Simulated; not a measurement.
# Ge2SiCa4, r2SCAN0: a self-consistent calculation at fixed positions

Program: an electronic-structure code (development build), plane waves with its own PAW datasets. The cell is a known structure type with other elements put in, then strained and with its atoms displaced. It was generated, and needn't be a real material.

## Input

Lengths are in Å, energies in eV and positions fractional. Keys for the starting density, mixing and convergence are left out.

```yaml
crystal:
  lattice:
    - [5.408913, -0.013878, 0.000109]
    - [-2.716475, 4.621817, -0.006487]
    - [-2.708313, 1.535064, 7.373968]
  atoms:
    - { symbol: Ge, position: [0.394138, 0.584655, 0.241913] }
    - { symbol: Ge, position: [0.234426, 0.663985, 0.806916] }
    - { symbol: Si, position: [0.141751, 0.865129, 0.399705] }
    - { symbol: Ca, position: [0.839103, 0.171866, 0.522046] }
    - { symbol: Ca, position: [0.703666, 0.348539, 0.095358] }
    - { symbol: Ca, position: [0.006725, 0.993541, 0.982009] }
    - { symbol: Ca, position: [0.502551, 0.405902, 0.614309] }
kpoints:
  mp_grid: { grid: [2, 2, 2], shift: [0, 0, 0] }
magnetization:
  spin_polarized: false
scf:
  occupations: { method: gaussian, width: 0.0123 }
hamiltonian:
  pseudopotentials: { kind: paw }
  xc: r2scan0
basis:
  ecutwfc: 500
```

## Result

The hybrid ran on the mesh above. Its free energy and density were then corrected to a 4×4×3 mesh, by adding the change that an r2SCAN run showed between the two meshes.

- Free energy: -16528.0255 eV per cell, -2361.1465 eV per atom (its zero depends on the PAW datasets)
- Valence electrons: 72
- k-points at the start of the run: 8
- Spin: not polarised

Electrons near each atom are the smooth valence density's integral over a sphere (radii in Å: Ge 1.40, Si 1.40, Ca 1.40). The spheres may overlap, only waves up to 11 Å⁻¹ are summed, and the values aren't ionic charges.

| Atom | Electrons |
|---|---|
| Ge 1 | 12.72 |
| Ge 2 | 12.66 |
| Si 3 | 2.95 |
| Ca 4 | 8.43 |
| Ca 5 | 8.41 |
| Ca 6 | 8.43 |
| Ca 7 | 8.45 |

Long-wave Fourier components of the smooth valence density, as its integral over the cell times exp(-iG·r), in electrons:

| h k l | d, Å | Re | Im |
|---|---|---|---|
| 0 0 1 | 7.376 | 3.18 | 0.21 |
| 1 -1 -1 | 4.575 | -4.09 | 2.91 |
| 1 0 0 | 4.555 | -4.84 | -7.88 |
| 0 1 0 | 4.520 | -14.2 | 1.63 |
| 1 -1 0 | 4.310 | -1.52 | 9.36 |
| 1 0 -1 | 4.294 | 0.26 | -10.8 |
| 0 1 1 | 4.255 | -1.18 | 10.3 |
| 0 0 2 | 3.688 | -2.76 | -4.91 |
| 1 -1 -2 | 3.569 | 12.8 | -5.08 |
| 1 0 1 | 3.560 | 10.6 | 3.06 |
| 0 1 -1 | 3.549 | 3.29 | 3.59 |
| 1 -1 1 | 3.217 | 2.75 | -10.5 |
| 1 0 -2 | 3.210 | 1.03 | 9.98 |
| 0 1 2 | 3.190 | 4.07 | -11.4 |

This state isn't known to be the ground state.
